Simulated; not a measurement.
# H4Si2Pt10, a composed functional: a self-consistent calculation at fixed positions

Program: an electronic-structure code (development build), plane waves with its own PAW datasets. The cell is a known structure type with other elements put in, at an estimated volume. It was generated, and needn't be a real material.

## Input

Lengths are in Å, energies in eV and positions fractional. Keys for the starting density, mixing and convergence are left out.

```yaml
crystal:
  lattice:
    - [0.0, 0.0, 5.404306]
    - [4.393259, -5.718483, 2.702153]
    - [4.393259, 5.718483, -2.702153]
  atoms:
    - { symbol: H, position: [0.8804, 0.36646, 0.04886] }
    - { symbol: H, position: [0.198, 0.63354, 0.95114] }
    - { symbol: H, position: [0.8804, 0.95114, 0.63354] }
    - { symbol: H, position: [0.198, 0.04886, 0.36646] }
    - { symbol: Si, position: [0.3872, 0.1442, 0.8558] }
    - { symbol: Si, position: [0.6756, 0.8558, 0.1442] }
    - { symbol: Pt, position: [0.198, 0.3681, 0.9581] }
    - { symbol: Pt, position: [0.608, 0.6319, 0.0419] }
    - { symbol: Pt, position: [0.198, 0.0419, 0.6319] }
    - { symbol: Pt, position: [0.608, 0.9581, 0.3681] }
    - { symbol: Pt, position: [0.6888, 0.1593, 0.8407] }
    - { symbol: Pt, position: [0.0074, 0.8407, 0.1593] }
    - { symbol: Pt, position: [0.997, 0.314, 0.314] }
    - { symbol: Pt, position: [0.997, 0.686, 0.686] }
    - { symbol: Pt, position: [0.437, 0.0, 0.0] }
    - { symbol: Pt, position: [0.514, 0.5, 0.5] }
kpoints:
  mp_grid: { grid: [4, 3, 3], shift: [0.5, 0.5, 0.5] }
magnetization:
  spin_polarized: false
scf:
  occupations: { method: cold, width: 0.0513 }
  lower_state_search: "off"
hamiltonian:
  pseudopotentials: { kind: paw }
  xc: { exchange: r2scan, correlation: pbesol }
basis:
  ecutwfc: 500
```

## Result

- Free energy: -126805.8888 eV per cell, -7925.3681 eV per atom (its zero depends on the PAW datasets)
- Energy extrapolated to zero smearing: -126805.8881 eV per cell
- Valence electrons: 192
- k-points at the start of the run: 12
- Spin: not polarised

Electrons near each atom are the smooth valence density's integral over a sphere (radii in Å: H 0.66, Si 1.40, Pt 1.40). The spheres may overlap, only waves up to 11 Å⁻¹ are summed, and the values aren't ionic charges.

| Atom | Electrons |
|---|---|
| H 1 | 0.60 |
| H 2 | 0.60 |
| H 3 | 0.60 |
| H 4 | 0.60 |
| Si 5 | 13.69 |
| Si 6 | 13.69 |
| Pt 7 | 17.43 |
| Pt 8 | 17.43 |
| Pt 9 | 17.43 |
| Pt 10 | 17.43 |
| Pt 11 | 17.43 |
| Pt 12 | 17.43 |
| Pt 13 | 16.57 |
| Pt 14 | 16.57 |
| Pt 15 | 18.20 |
| Pt 16 | 16.49 |

Long-wave Fourier components of the smooth valence density, as its integral over the cell times exp(-iG·r), in electrons:

| h k l | d, Å | Re | Im |
|---|---|---|---|
| 0 0 1 | 6.968 | 18.6 | 0.00 |
| 0 1 0 | 6.968 | 18.6 | 0.00 |
| 0 1 -1 | 5.718 | -5.87 | 0.00 |
| 1 0 0 | 4.886 | -4.66 | 0.03 |
| 1 1 -1 | 4.886 | -4.66 | 0.03 |
| 1 0 -1 | 4.603 | -22.2 | 0.21 |
| 1 1 0 | 4.603 | -22.2 | 0.21 |
| 0 1 1 | 4.393 | 13.1 | 0.00 |
| 1 0 1 | 3.586 | 3.81 | -2.14 |
| 1 -1 0 | 3.586 | 3.81 | -2.14 |
| 1 1 -2 | 3.586 | 3.81 | -2.14 |
| 1 2 -1 | 3.586 | 3.81 | -2.14 |
| 0 1 -2 | 3.497 | -57.1 | 0.00 |
| 0 2 -1 | 3.497 | -57.1 | 0.00 |

This state isn't known to be the ground state.
